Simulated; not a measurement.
# Rb3Au3Sb2, r2SCAN: a self-consistent calculation at fixed positions

Program: an electronic-structure code (development build), plane waves with its own PAW datasets. The cell matches entry 1510512 of the Crystallography Open Database, at 1.031 times its volume per atom.

## Input

Lengths are in Å, energies in eV and positions fractional. Keys for the starting density, mixing and convergence are left out.

```yaml
crystal:
  lattice:
    - [3.254623, 5.637171, 0.0]
    - [-3.254623, 5.637171, 0.0]
    - [-3.254623, 1.879053, 7.304338]
  atoms:
    - { symbol: Rb, position: [0.5, 0.0, 0.5] }
    - { symbol: Rb, position: [0.0813, 0.8374, 0.2439] }
    - { symbol: Rb, position: [0.9187, 0.1626, 0.7561] }
    - { symbol: Au, position: [0.5, 0.5, 0.0] }
    - { symbol: Au, position: [0.0, 0.5, 0.0] }
    - { symbol: Au, position: [0.5, 0.0, 0.0] }
    - { symbol: Sb, position: [0.2471, 0.5058, 0.7413] }
    - { symbol: Sb, position: [0.7529, 0.4942, 0.2587] }
kpoints:
  mp_grid: { grid: [4, 4, 3], shift: [0.0, 0.5, 0.5] }
magnetization:
  spin_polarized: false
scf:
  occupations: { method: fermi_dirac }
  lower_state_search: "off"
hamiltonian:
  pseudopotentials: { kind: paw }
  xc: r2scan
basis:
  ecutwfc: 500
```

## Result

- Free energy: -62327.1591 eV per cell, -7790.8949 eV per atom (its zero depends on the PAW datasets)
- Energy extrapolated to zero smearing: -62327.1590 eV per cell
- Valence electrons: 114
- k-points at the start of the run: 16
- Spin: not polarised

Electrons near each atom are the smooth valence density's integral over a sphere (radii in Å: Rb 1.40, Au 1.40, Sb 1.40). The spheres may overlap, only waves up to 11 Å⁻¹ are summed, and the values aren't ionic charges.

| Atom | Electrons |
|---|---|
| Rb 1 | 7.44 |
| Rb 2 | 7.47 |
| Rb 3 | 7.47 |
| Au 4 | 17.86 |
| Au 5 | 17.86 |
| Au 6 | 17.86 |
| Sb 7 | 13.24 |
| Sb 8 | 13.24 |

Long-wave Fourier components of the smooth valence density, as its integral over the cell times exp(-iG·r), in electrons:

| h k l | d, Å | Re | Im |
|---|---|---|---|
| 0 0 1 | 7.304 | 43.9 | 0.00 |
| 0 1 1 | 5.459 | -10.8 | 0.00 |
| 1 0 0 | 5.459 | -10.8 | 0.00 |
| 1 1 0 | 5.459 | -10.8 | 0.00 |
| 0 1 0 | 5.013 | -27.1 | 0.00 |
| 1 0 -1 | 5.013 | -27.1 | 0.00 |
| 1 1 1 | 5.013 | -27.1 | 0.00 |
| 0 1 2 | 3.929 | 7.75 | 0.00 |
| 1 0 1 | 3.929 | 7.75 | 0.00 |
| 1 1 -1 | 3.929 | 7.75 | 0.00 |
| 0 0 2 | 3.652 | 15.1 | 0.00 |
| 0 1 -1 | 3.460 | -24.1 | 0.00 |
| 1 0 -2 | 3.460 | -24.1 | 0.00 |
| 1 1 2 | 3.460 | -24.1 | 0.00 |

This state isn't known to be the ground state.
